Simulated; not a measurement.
# KP3Zn4, r2SCAN: a self-consistent calculation at fixed positions

Program: an electronic-structure code (development build), plane waves with its own PAW datasets. The cell is a known structure type with other elements put in, then strained and with its atoms displaced. It was generated, and needn't be a real material.

## Input

Lengths are in Å, energies in eV and positions fractional. Keys for the starting density, mixing and convergence are left out.

```yaml
crystal:
  lattice:
    - [3.934418, -0.005575, 0.022429]
    - [-0.005575, 3.877309, 0.059059]
    - [0.056727, 0.149372, 10.313609]
  atoms:
    - { symbol: K, position: [0.974447, 0.025279, 0.49695] }
    - { symbol: P, position: [0.499303, 0.456773, 0.280599] }
    - { symbol: P, position: [0.519017, 0.497564, 0.732377] }
    - { symbol: P, position: [0.034138, 0.009226, 0.0138] }
    - { symbol: Zn, position: [0.048799, 0.512816, 0.141112] }
    - { symbol: Zn, position: [0.494978, 0.048729, 0.150288] }
    - { symbol: Zn, position: [0.976225, 0.488174, 0.837648] }
    - { symbol: Zn, position: [0.512897, 0.988784, 0.860467] }
kpoints:
  mp_grid: { grid: [5, 5, 2], shift: [0.5, 0.0, 0.5] }
magnetization:
  spin_polarized: false
scf:
  occupations: { method: fermi_dirac }
  lower_state_search: "off"
hamiltonian:
  pseudopotentials: { kind: paw }
  xc: r2scan
basis:
  ecutwfc: 500
```

## Result

- Free energy: -17124.6215 eV per cell, -2140.5777 eV per atom (its zero depends on the PAW datasets)
- Energy extrapolated to zero smearing: -17124.6201 eV per cell
- Valence electrons: 72
- k-points at the start of the run: 25
- Spin: not polarised

Electrons near each atom are the smooth valence density's integral over a sphere (radii in Å: K 1.40, P 1.39, Zn 1.40). The spheres may overlap, only waves up to 11 Å⁻¹ are summed, and the values aren't ionic charges.

| Atom | Electrons |
|---|---|
| K 1 | 7.79 |
| P 2 | 4.77 |
| P 3 | 4.83 |
| P 4 | 4.91 |
| Zn 5 | 11.67 |
| Zn 6 | 11.76 |
| Zn 7 | 11.63 |
| Zn 8 | 11.54 |

Long-wave Fourier components of the smooth valence density, as the integral over the cell of the density times exp(-iG·r), in electrons:

| h k l | d, Å | Re | Im |
|---|---|---|---|
| 0 0 1 | 10.310 | 22.3 | -0.15 |
| 0 0 2 | 5.155 | -8.42 | -0.32 |
| 1 0 0 | 3.934 | 2.48 | -0.27 |
| 0 1 0 | 3.876 | 2.75 | -4.09 |
| 1 0 1 | 3.690 | -7.97 | -1.29 |
| 0 1 1 | 3.664 | -4.31 | -1.40 |
| 1 0 -1 | 3.662 | 1.14 | -3.29 |
| 0 1 -1 | 3.593 | 0.26 | 1.00 |
| 0 0 3 | 3.437 | -34.7 | -2.94 |
| 1 0 2 | 3.145 | 5.00 | -1.14 |
| 0 1 2 | 3.143 | 10.8 | 1.46 |
| 1 0 -2 | 3.111 | 14.2 | 1.25 |
| 0 1 -2 | 3.055 | 13.5 | -0.58 |
| 1 -1 0 | 2.765 | -22.5 | 0.32 |

This state isn't known to be the ground state.
